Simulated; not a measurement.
# S8Dy4Cu4, r2SCAN: a self-consistent calculation at fixed positions

Program: an electronic-structure code (development build), plane waves with its own PAW datasets. The cell is a slab in vacuum. It was generated, and needn't be a real material.

## Input

Lengths are in Å, energies in eV and positions fractional. Keys for the starting density, mixing and convergence are left out.

```yaml
crystal:
  lattice:
    - [3.990115, 0.0, 0.0]
    - [-0.160993, 6.318911, 0.0]
    - [0.0, 0.0, 29.68937357]
  atoms:
    - { symbol: S, position: [0.251126, 0.217808, 0.40440513] }
    - { symbol: S, position: [0.764234, 0.730656, 0.36557708] }
    - { symbol: S, position: [0.300767, 0.24317, 0.63675783] }
    - { symbol: S, position: [0.794842, 0.738915, 0.59634582] }
    - { symbol: S, position: [0.292965, 0.737916, 0.48107802] }
    - { symbol: S, position: [0.75662, 0.261042, 0.28629772] }
    - { symbol: S, position: [0.314658, 0.711049, 0.71370228] }
    - { symbol: S, position: [0.782546, 0.225172, 0.5176253] }
    - { symbol: Dy, position: [0.257527, 0.491583, 0.33169476] }
    - { symbol: Dy, position: [0.769936, 0.981195, 0.43812765] }
    - { symbol: Dy, position: [0.30908, 0.987871, 0.5647434] }
    - { symbol: Dy, position: [0.816163, 0.47599, 0.66943602] }
    - { symbol: Cu, position: [0.274733, 0.376928, 0.47548699] }
    - { symbol: Cu, position: [0.751635, 0.87588, 0.29370847] }
    - { symbol: Cu, position: [0.313559, 0.084968, 0.70901763] }
    - { symbol: Cu, position: [0.795473, 0.596006, 0.52459945] }
kpoints:
  mp_grid: { grid: [5, 3, 1], shift: [0.0, 0.0, 0.0] }
magnetization:
  spin_polarized: false
scf:
  occupations: { method: fermi_dirac, width: 0.0994 }
hamiltonian:
  pseudopotentials: { kind: paw }
  xc: r2scan
efield:
  axis: 3
  dipole_correction: true
basis:
  ecutwfc: 500
```

## Result

- Free energy: -76244.4956 eV per cell, -4765.2810 eV per atom (its zero depends on the PAW datasets)
- Energy extrapolated to zero smearing: -76243.9616 eV per cell
- Valence electrons: 204
- k-points at the start of the run: 8
- Spin: not polarised

Electrons near each atom are the smooth valence density's integral over a sphere (radii in Å: S 1.32, Dy 1.40, Cu 1.40). The spheres may overlap, only waves up to 11 Å⁻¹ are summed, and the values aren't ionic charges.

| Atom | Electrons |
|---|---|
| S 1 | 5.43 |
| S 2 | 5.43 |
| S 3 | 5.45 |
| S 4 | 5.43 |
| S 5 | 5.45 |
| S 6 | 5.23 |
| S 7 | 5.25 |
| S 8 | 5.44 |
| Dy 9 | 17.73 |
| Dy 10 | 17.81 |
| Dy 11 | 17.77 |
| Dy 12 | 17.75 |
| Cu 13 | 18.50 |
| Cu 14 | 18.19 |
| Cu 15 | 18.19 |
| Cu 16 | 18.47 |

Long-wave Fourier components of the smooth valence density, as the integral over the cell of the density times exp(-iG·r), in electrons:

| h k l | d, Å | Re | Im |
|---|---|---|---|
| 0 0 1 | 29.689 | -136 | 0.53 |
| 0 0 2 | 14.845 | 13.8 | 0.28 |
| 0 0 3 | 9.896 | 25.7 | -1.04 |
| 0 0 4 | 7.422 | 27.5 | 0.17 |
| 0 1 0 | 6.319 | -0.31 | 0.93 |
| 0 1 1 | 6.181 | 16.0 | 1.50 |
| 0 1 -1 | 6.181 | -7.58 | -2.09 |
| 0 0 5 | 5.938 | -67.4 | 0.75 |
| 0 1 2 | 5.814 | -10.1 | -0.99 |
| 0 1 -2 | 5.814 | -1.34 | 0.01 |
| 0 1 3 | 5.326 | -20.5 | -2.13 |
| 0 1 -3 | 5.326 | 13.4 | 2.30 |
| 0 0 6 | 4.948 | 30.8 | 0.64 |
| 0 1 4 | 4.811 | 33.2 | 2.99 |

This state isn't known to be the ground state. Spin polarisation was switched off, and a magnetic state may lie much lower.
